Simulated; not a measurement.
# Na10Si10Mg4Li4N4, LDA: a self-consistent calculation at fixed positions

Program: an electronic-structure code (development build), plane waves with its own PAW datasets. The cell is a stack of two films. It was generated, and needn't be a real material.

## Input

Lengths are in Å, energies in eV and positions fractional. Keys for the starting density, mixing and convergence are left out.

```yaml
crystal:
  lattice:
    - [5.215534, -0.032156, 0.015142]
    - [0.022617, -3.701569, -0.051189]
    - [0.079967, 0.38433, 27.141343]
  atoms:
    - { symbol: Na, position: [0.533697, 0.525782, 0.039368] }
    - { symbol: Na, position: [0.008625, 0.073502, 0.113796] }
    - { symbol: Na, position: [0.508207, 0.557293, 0.186711] }
    - { symbol: Na, position: [0.029969, 0.060531, 0.260039] }
    - { symbol: Na, position: [0.509734, 0.501308, 0.331591] }
    - { symbol: Na, position: [0.004446, 0.087993, 0.407855] }
    - { symbol: Na, position: [0.548678, 0.572837, 0.478565] }
    - { symbol: Na, position: [0.020251, 0.077306, 0.556797] }
    - { symbol: Na, position: [0.509196, 0.546568, 0.630848] }
    - { symbol: Na, position: [0.01647, 0.015054, 0.698965] }
    - { symbol: Si, position: [0.005862, 0.552085, 0.041094] }
    - { symbol: Si, position: [0.512657, 0.042947, 0.113516] }
    - { symbol: Si, position: [0.030354, 0.565456, 0.183029] }
    - { symbol: Si, position: [0.502307, 0.010373, 0.257061] }
    - { symbol: Si, position: [0.005895, 0.552303, 0.33342] }
    - { symbol: Si, position: [0.521876, 0.036258, 0.410457] }
    - { symbol: Si, position: [0.041634, 0.541268, 0.476169] }
    - { symbol: Si, position: [0.508264, 0.037763, 0.556582] }
    - { symbol: Si, position: [0.023983, 0.526708, 0.62765] }
    - { symbol: Si, position: [0.489127, 0.987281, 0.707415] }
    - { symbol: Mg, position: [0.805487, 0.601865, 0.856506] }
    - { symbol: Mg, position: [0.293515, 0.09992, 0.908049] }
    - { symbol: Mg, position: [0.251499, 0.633827, 0.968793] }
    - { symbol: Mg, position: [0.743153, 0.136823, 0.785435] }
    - { symbol: Li, position: [0.30407, 0.606355, 0.843417] }
    - { symbol: Li, position: [0.847695, 0.068189, 0.910255] }
    - { symbol: Li, position: [0.767753, 0.58831, 0.959621] }
    - { symbol: Li, position: [0.246958, 0.118984, 0.797866] }
    - { symbol: "N", position: [0.047971, 0.620969, 0.910419] }
    - { symbol: "N", position: [0.556932, 0.106071, 0.844762] }
    - { symbol: "N", position: [0.005106, 0.633869, 0.787686] }
    - { symbol: "N", position: [0.512659, 0.150343, 0.962044] }
kpoints:
  mp_grid: { grid: [4, 5, 1], shift: [0.5, 0.0, 0.0] }
magnetization:
  spin_polarized: false
scf:
  occupations: { method: gaussian, width: 0.173 }
  lower_state_search: "off"
hamiltonian:
  pseudopotentials: { kind: paw }
  xc: lda
basis:
  ecutwfc: 420
```

## Result

- Free energy: -30644.3319 eV per cell, -957.6354 eV per atom (its zero depends on the PAW datasets)
- Energy extrapolated to zero smearing: -30644.2170 eV per cell
- Valence electrons: 202
- k-points at the start of the run: 10
- Spin: not polarised

Electrons near each atom are the smooth valence density's integral over a sphere (radii in Å: Na 1.40, Si 1.40, Mg 1.40, Li 1.40, N 1.02). The spheres may overlap, only waves up to 11 Å⁻¹ are summed, and the values aren't ionic charges.

| Atom | Electrons |
|---|---|
| Na 1 | 8.66 |
| Na 2 | 8.70 |
| Na 3 | 8.72 |
| Na 4 | 8.65 |
| Na 5 | 8.62 |
| Na 6 | 8.71 |
| Na 7 | 8.68 |
| Na 8 | 8.65 |
| Na 9 | 8.65 |
| Na 10 | 8.59 |
| Si 11 | 3.08 |
| Si 12 | 2.89 |
| Si 13 | 2.92 |
| Si 14 | 2.93 |
| Si 15 | 2.91 |
| Si 16 | 2.91 |
| Si 17 | 2.91 |
| Si 18 | 2.89 |
| Si 19 | 2.93 |
| Si 20 | 2.95 |
| Mg 21 | 9.67 |
| Mg 22 | 9.83 |
| Mg 23 | 9.75 |
| Mg 24 | 9.62 |
| Li 25 | 3.20 |
| Li 26 | 3.45 |
| Li 27 | 3.35 |
| Li 28 | 3.16 |
| N 29 | 4.94 |
| N 30 | 4.82 |
| N 31 | 4.62 |
| N 32 | 4.73 |

Long-wave Fourier components of the smooth valence density, as its integral over the cell times exp(-iG·r), in electrons:

| h k l | d, Å | Re | Im |
|---|---|---|---|
| 0 0 1 | 27.133 | 19.2 | 15.1 |
| 0 0 2 | 13.566 | 3.33 | 19.9 |
| 0 0 3 | 9.044 | -7.18 | 12.1 |
| 0 0 4 | 6.783 | -7.42 | 3.61 |
| 0 0 5 | 5.427 | 0.77 | -1.14 |
| 1 0 0 | 5.215 | 1.37 | 0.15 |
| 1 0 1 | 5.127 | -10.7 | -0.16 |
| 1 0 -1 | 5.116 | 1.26 | -11.5 |
| 1 0 2 | 4.878 | -11.5 | -10.8 |
| 1 0 -2 | 4.858 | -7.73 | -11.5 |
| 1 0 3 | 4.530 | 8.37 | -19.4 |
| 0 0 6 | 4.522 | 0.17 | 8.49 |
| 1 0 -3 | 4.506 | -21.5 | -8.31 |
| 1 0 4 | 4.147 | 13.3 | -1.97 |

This state isn't known to be the ground state.
